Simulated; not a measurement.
# I3CsGePtO6Ba2Sr, r2SCAN: a self-consistent calculation at fixed positions

Program: an electronic-structure code (development build), plane waves with its own PAW datasets. The cell is a stack of two films. It was generated, and needn't be a real material.

## Input

Lengths are in Å, energies in eV and positions fractional. Keys for the starting density, mixing and convergence are left out.

```yaml
crystal:
  lattice:
    - [6.032439, 0.198458, -0.129117]
    - [0.271636, 6.401662, 0.035854]
    - [-0.228044, 0.065835, 10.823359]
  atoms:
    - { symbol: I, position: [0.987994, 0.036177, 0.146139] }
    - { symbol: I, position: [0.499793, 0.534529, 0.12617] }
    - { symbol: I, position: [0.510732, 0.058527, 0.432535] }
    - { symbol: Cs, position: [0.997042, 0.568287, 0.425484] }
    - { symbol: Ge, position: [0.501761, 0.064931, 0.154432] }
    - { symbol: Pt, position: [0.513631, 0.540373, 0.63472] }
    - { symbol: O, position: [0.693552, 0.714501, 0.647278] }
    - { symbol: O, position: [0.485328, 0.532737, 0.840357] }
    - { symbol: O, position: [0.718546, 0.30535, 0.651355] }
    - { symbol: O, position: [0.277675, 0.292412, 0.665484] }
    - { symbol: O, position: [0.288601, 0.719584, 0.634708] }
    - { symbol: O, position: [0.004573, 0.006063, 0.888358] }
    - { symbol: Ba, position: [0.533658, 0.056697, 0.856938] }
    - { symbol: Ba, position: [0.979567, 0.533986, 0.846982] }
    - { symbol: Sr, position: [0.993252, 0.041315, 0.656425] }
kpoints:
  mp_grid: { grid: [3, 3, 2], shift: [0.0, 0.5, 0.0] }
magnetization:
  spin_polarized: false
scf:
  occupations: { method: fermi_dirac, width: 0.0167 }
  lower_state_search: "off"
hamiltonian:
  pseudopotentials: { kind: paw }
  xc: r2scan
basis:
  ecutwfc: 500
```

## Result

- Free energy: -64005.6469 eV per cell, -4267.0431 eV per atom (its zero depends on the PAW datasets)
- Energy extrapolated to zero smearing: -64005.6396 eV per cell
- Valence electrons: 158
- k-points at the start of the run: 10
- Spin: not polarised

Electrons near each atom are the smooth valence density's integral over a sphere (radii in Å: I 1.40, Cs 1.40, Ge 1.40, Pt 1.40, O 0.95, Ba 1.40, Sr 1.40). The spheres may overlap, only waves up to 11 Å⁻¹ are summed, and the values aren't ionic charges.

| Atom | Electrons |
|---|---|
| I 1 | 15.02 |
| I 2 | 15.04 |
| I 3 | 15.01 |
| Cs 4 | 6.68 |
| Ge 5 | 12.41 |
| Pt 6 | 18.60 |
| O 7 | 5.98 |
| O 8 | 5.42 |
| O 9 | 5.72 |
| O 10 | 5.56 |
| O 11 | 5.82 |
| O 12 | 5.50 |
| Ba 13 | 7.31 |
| Ba 14 | 7.27 |
| Sr 15 | 8.12 |

Long-wave Fourier components of the smooth valence density, as its integral over the cell times exp(-iG·r), in electrons:

| h k l | d, Å | Re | Im |
|---|---|---|---|
| 0 0 1 | 10.815 | -5.14 | 17.0 |
| 0 1 0 | 6.389 | 5.92 | -5.81 |
| 1 0 0 | 6.014 | -33.3 | 5.36 |
| 0 1 1 | 5.535 | 2.39 | -26.9 |
| 0 1 -1 | 5.467 | 14.3 | 21.4 |
| 0 0 2 | 5.408 | -12.1 | -42.7 |
| 1 0 -1 | 5.355 | 10.1 | -2.20 |
| 1 0 1 | 5.162 | 8.62 | 1.76 |
| 1 1 0 | 4.554 | 19.9 | 2.45 |
| 1 1 -1 | 4.232 | 6.06 | -12.1 |
| 1 -1 0 | 4.223 | 18.3 | 0.12 |
| 1 1 1 | 4.164 | 20.1 | 10.5 |
| 0 1 2 | 4.156 | 3.27 | 11.6 |
| 1 0 -2 | 4.110 | -2.14 | -17.6 |

This state isn't known to be the ground state.
